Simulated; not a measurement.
# In4As4Ca2, PBE with spin-orbit coupling: a self-consistent calculation at fixed positions

Program: an electronic-structure code (development build), plane waves with its own PAW datasets. The cell matches entry 7707644 of the Crystallography Open Database, at 1.029 times its volume per atom.

## Input

Lengths are in Å, energies in eV and positions fractional. Keys for the starting density, mixing and convergence are left out.

```yaml
crystal:
  lattice:
    - [4.187981, 0.0, 0.0]
    - [-2.09399, 3.626901, 0.0]
    - [0.0, 0.0, 17.89599]
  atoms:
    - { symbol: In, position: [0.33333, 0.66667, 0.17198] }
    - { symbol: In, position: [0.66667, 0.33333, 0.67198] }
    - { symbol: In, position: [0.33333, 0.66667, 0.32802] }
    - { symbol: In, position: [0.66667, 0.33333, 0.82802] }
    - { symbol: As, position: [0.33333, 0.66667, 0.60362] }
    - { symbol: As, position: [0.66667, 0.33333, 0.10362] }
    - { symbol: As, position: [0.33333, 0.66667, 0.89638] }
    - { symbol: As, position: [0.66667, 0.33333, 0.39638] }
    - { symbol: Ca, position: [0.0, 0.0, 0.0] }
    - { symbol: Ca, position: [0.0, 0.0, 0.5] }
kpoints:
  mp_grid: { grid: [5, 5, 1], shift: [0.0, 0.0, 0.5] }
magnetization:
  noncollinear: true
  spin_orbit: true
scf:
  occupations: { method: fermi_dirac }
hamiltonian:
  pseudopotentials: { kind: paw_fr }
  xc: pbe
basis:
  ecutwfc: 420
```

## Result

- Free energy: -45463.8704 eV per cell, -4546.3870 eV per atom (its zero depends on the PAW datasets)
- Energy extrapolated to zero smearing: -45463.8699 eV per cell
- Valence electrons: 132
- k-points at the start of the run: 5
- Spin: spinor wavefunctions, with every site's spin moment under 0.01 μB

Electrons near each atom are the smooth valence density's integral over a sphere (radii in Å: In 1.40, As 1.40, Ca 1.40). The spheres may overlap, only waves up to 11 Å⁻¹ are summed, and the values aren't ionic charges.

| Atom | Electrons |
|---|---|
| In 1 | 11.48 |
| In 2 | 11.48 |
| In 3 | 11.48 |
| In 4 | 11.48 |
| As 5 | 14.15 |
| As 6 | 14.15 |
| As 7 | 14.15 |
| As 8 | 14.15 |
| Ca 9 | 8.42 |
| Ca 10 | 8.42 |

Long-wave Fourier components of the smooth valence density, as its integral over the cell times exp(-iG·r), in electrons:

| h k l | d, Å | Re | Im |
|---|---|---|---|
| 0 0 2 | 8.948 | 6.54 | 0.00 |
| 0 0 4 | 4.474 | -42.7 | 0.00 |
| 0 1 0 | 3.627 | -27.4 | 0.00 |
| 1 0 0 | 3.627 | -27.4 | 0.00 |
| 1 -1 0 | 3.627 | -27.4 | 0.00 |
| 0 1 1 | 3.555 | 2.83 | 0.00 |
| 0 1 -1 | 3.555 | -2.83 | 0.00 |
| 1 0 1 | 3.555 | -2.83 | 0.00 |
| 1 0 -1 | 3.555 | 2.83 | 0.00 |
| 1 -1 1 | 3.555 | 2.83 | 0.00 |
| 1 -1 -1 | 3.555 | -2.83 | 0.00 |
| 0 1 2 | 3.361 | 15.7 | 0.00 |
| 0 1 -2 | 3.361 | 15.7 | 0.00 |
| 1 0 2 | 3.361 | 15.7 | 0.00 |

This state isn't known to be the ground state.
